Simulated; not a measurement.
# CsEuCl3, r2SCAN with spin-orbit coupling: a self-consistent calculation at fixed positions

Program: an electronic-structure code (development build), plane waves with its own PAW datasets. The cell is strained, with displaced atoms. It was generated, and needn't be a real material.

## Input

Lengths are in Å, energies in eV and positions fractional. Keys for the starting density, mixing and convergence are left out.

```yaml
crystal:
  lattice:
    - [5.500704, 0.00553, -0.106914]
    - [0.00553, 5.636, -0.001098]
    - [-0.107507, -0.001104, 5.488428]
  atoms:
    - { symbol: Cs, position: [0.003587, 0.003173, 0.998708] }
    - { symbol: Eu, position: [0.519217, 0.495655, 0.51549], spin: 7, spin_axis: [0.99981, 0.00101, -0.01943] }
    - { symbol: Cl, position: [0.501119, 0.507848, 0.983676] }
    - { symbol: Cl, position: [0.011954, 0.503069, 0.511926] }
    - { symbol: Cl, position: [0.49884, 0.000652, 0.514496] }
kpoints:
  mp_grid: { grid: [4, 3, 4], shift: [0.5, 0.0, 0.5] }
magnetization:
  noncollinear: true
  spin_orbit: true
scf:
  occupations: { method: methfessel_paxton, width: 0.0232 }
hamiltonian:
  pseudopotentials: { kind: paw_fr }
  xc: r2scan
basis:
  ecutwfc: 500
```

## Result

- Free energy: -17697.2738 eV per cell, -3539.4548 eV per atom (its zero depends on the PAW datasets)
- Energy extrapolated to zero smearing: -17697.2738 eV per cell
- Valence electrons: 47
- k-points at the start of the run: 48
- Spin: spinor wavefunctions
- Total spin moment of the cell: about (7.0, 0.0, -0.1) μB

Electrons near each atom are the smooth valence density's integral over a sphere (radii in Å: Cs 1.40, Eu 1.40, Cl 1.28). The spheres may overlap, only waves up to 11 Å⁻¹ are summed, and the values aren't ionic charges. The spin moments are the program's own, under a smooth weight round each atom that overlaps its neighbours', so an atom can show some of a neighbour's spin and they needn't add up to the total.

| Atom | Electrons | Spin moment (x, y, z), μB |
|---|---|---|
| Cs 1 | 6.67 | 0.00, 0.00, 0.00 |
| Eu 2 | 14.91 | 6.52, 0.01, -0.13 |
| Cl 3 | 6.29 | 0.01, 0.00, 0.00 |
| Cl 4 | 6.28 | 0.00, 0.00, 0.00 |
| Cl 5 | 6.26 | 0.00, 0.00, 0.00 |

Long-wave Fourier components of the smooth valence density, as its integral over the cell times exp(-iG·r), in electrons:

| h k l | d, Å | Re | Im |
|---|---|---|---|
| 0 1 0 | 5.636 | -13.6 | -0.12 |
| 1 0 0 | 5.497 | -13.4 | 1.09 |
| 0 0 1 | 5.485 | -13.4 | 2.98 |
| 1 0 -1 | 3.961 | 11.7 | 0.59 |
| 1 1 0 | 3.939 | 11.6 | -1.14 |
| 0 1 -1 | 3.932 | 11.6 | 1.94 |
| 1 -1 0 | 3.932 | 11.5 | -1.36 |
| 0 1 1 | 3.930 | 11.6 | -1.14 |
| 1 0 1 | 3.809 | 11.1 | -2.74 |
| 1 1 -1 | 3.243 | 4.76 | -0.56 |
| 1 -1 -1 | 3.238 | 4.80 | 0.73 |
| 1 1 1 | 3.158 | 4.58 | 1.04 |
| 1 -1 1 | 3.154 | 4.68 | 2.28 |
| 0 2 0 | 2.818 | 21.6 | -0.06 |

This state isn't known to be the ground state.
